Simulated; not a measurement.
# In2Sb3S8Cl2, PBE: a self-consistent calculation at fixed positions

Program: an electronic-structure code (development build), plane waves with its own PAW datasets. The cell is a crystal's, with a point defect. It was generated, and needn't be a real material.

## Input

Lengths are in Å, energies in eV and positions fractional. Keys for the starting density, mixing and convergence are left out.

```yaml
crystal:
  lattice:
    - [-0.015119, 3.731675, 0.002203]
    - [9.703178, -1.904846, 0.01917]
    - [-4.507463, 1.878046, -9.924662]
  atoms:
    - { symbol: In, position: [0.12219, 0.880716, 0.576156] }
    - { symbol: In, position: [0.816486, 0.099521, 0.425101] }
    - { symbol: Sb, position: [0.463252, 0.689629, 0.786626] }
    - { symbol: Sb, position: [0.510309, 0.308386, 0.219082] }
    - { symbol: Sb, position: [0.843306, 0.738868, 0.132237] }
    - { symbol: S, position: [0.278358, 0.504523, 0.097584] }
    - { symbol: S, position: [0.921035, 0.532105, 0.862978] }
    - { symbol: S, position: [0.409438, 0.849635, 0.0318] }
    - { symbol: S, position: [0.592135, 0.204011, 0.000224] }
    - { symbol: S, position: [0.037912, 0.858673, 0.797434] }
    - { symbol: S, position: [0.020574, 0.142683, 0.216201] }
    - { symbol: Cl, position: [0.603616, 0.681473, 0.484973] }
    - { symbol: Cl, position: [0.372891, 0.293778, 0.535913] }
    - { symbol: S, position: [0.247936, 0.905751, 0.34412] }
    - { symbol: S, position: [0.716486, 0.058842, 0.640034] }
kpoints:
  mp_grid: { grid: [5, 2, 2], shift: [0.0, 0.5, 0.5] }
magnetization:
  spin_polarized: false
scf:
  occupations: { method: fermi_dirac }
  lower_state_search: "off"
hamiltonian:
  pseudopotentials: { kind: paw }
  xc: pbe
basis:
  ecutwfc: 420
```

## Result

- Free energy: -40025.6171 eV per cell, -2668.3745 eV per atom (its zero depends on the PAW datasets)
- Energy extrapolated to zero smearing: -40025.4701 eV per cell
- Valence electrons: 133
- k-points at the start of the run: 10
- Spin: not polarised

Electrons near each atom are the smooth valence density's integral over a sphere (radii in Å: In 1.40, Sb 1.40, S 1.32, Cl 1.28). The spheres may overlap, only waves up to 11 Å⁻¹ are summed, and the values aren't ionic charges.

| Atom | Electrons |
|---|---|
| In 1 | 11.62 |
| In 2 | 11.56 |
| Sb 3 | 13.11 |
| Sb 4 | 13.41 |
| Sb 5 | 12.91 |
| S 6 | 5.01 |
| S 7 | 5.14 |
| S 8 | 5.35 |
| S 9 | 5.28 |
| S 10 | 5.41 |
| S 11 | 5.53 |
| Cl 12 | 6.25 |
| Cl 13 | 6.23 |
| S 14 | 5.43 |
| S 15 | 5.42 |

Long-wave Fourier components of the smooth valence density, as its integral over the cell times exp(-iG·r), in electrons:

| h k l | d, Å | Re | Im |
|---|---|---|---|
| 0 0 1 | 9.916 | -3.82 | -10.0 |
| 0 1 0 | 8.822 | 13.3 | 15.8 |
| 0 1 -1 | 8.595 | 1.76 | 10.0 |
| 0 1 1 | 5.547 | -40.8 | 6.70 |
| 0 1 -2 | 5.379 | 6.29 | -1.25 |
| 0 0 2 | 4.958 | -1.31 | -13.5 |
| 0 2 -1 | 4.845 | -13.0 | -9.27 |
| 0 2 0 | 4.411 | -25.5 | -1.67 |
| 0 2 -2 | 4.298 | -6.87 | -12.6 |
| 0 1 2 | 3.714 | 12.2 | -1.22 |
| 1 -1 1 | 3.652 | -14.8 | -12.3 |
| 1 0 0 | 3.642 | -8.46 | 5.15 |
| 0 1 -3 | 3.629 | -5.29 | -11.7 |
| 1 -1 0 | 3.543 | 11.1 | -6.45 |

This state isn't known to be the ground state.
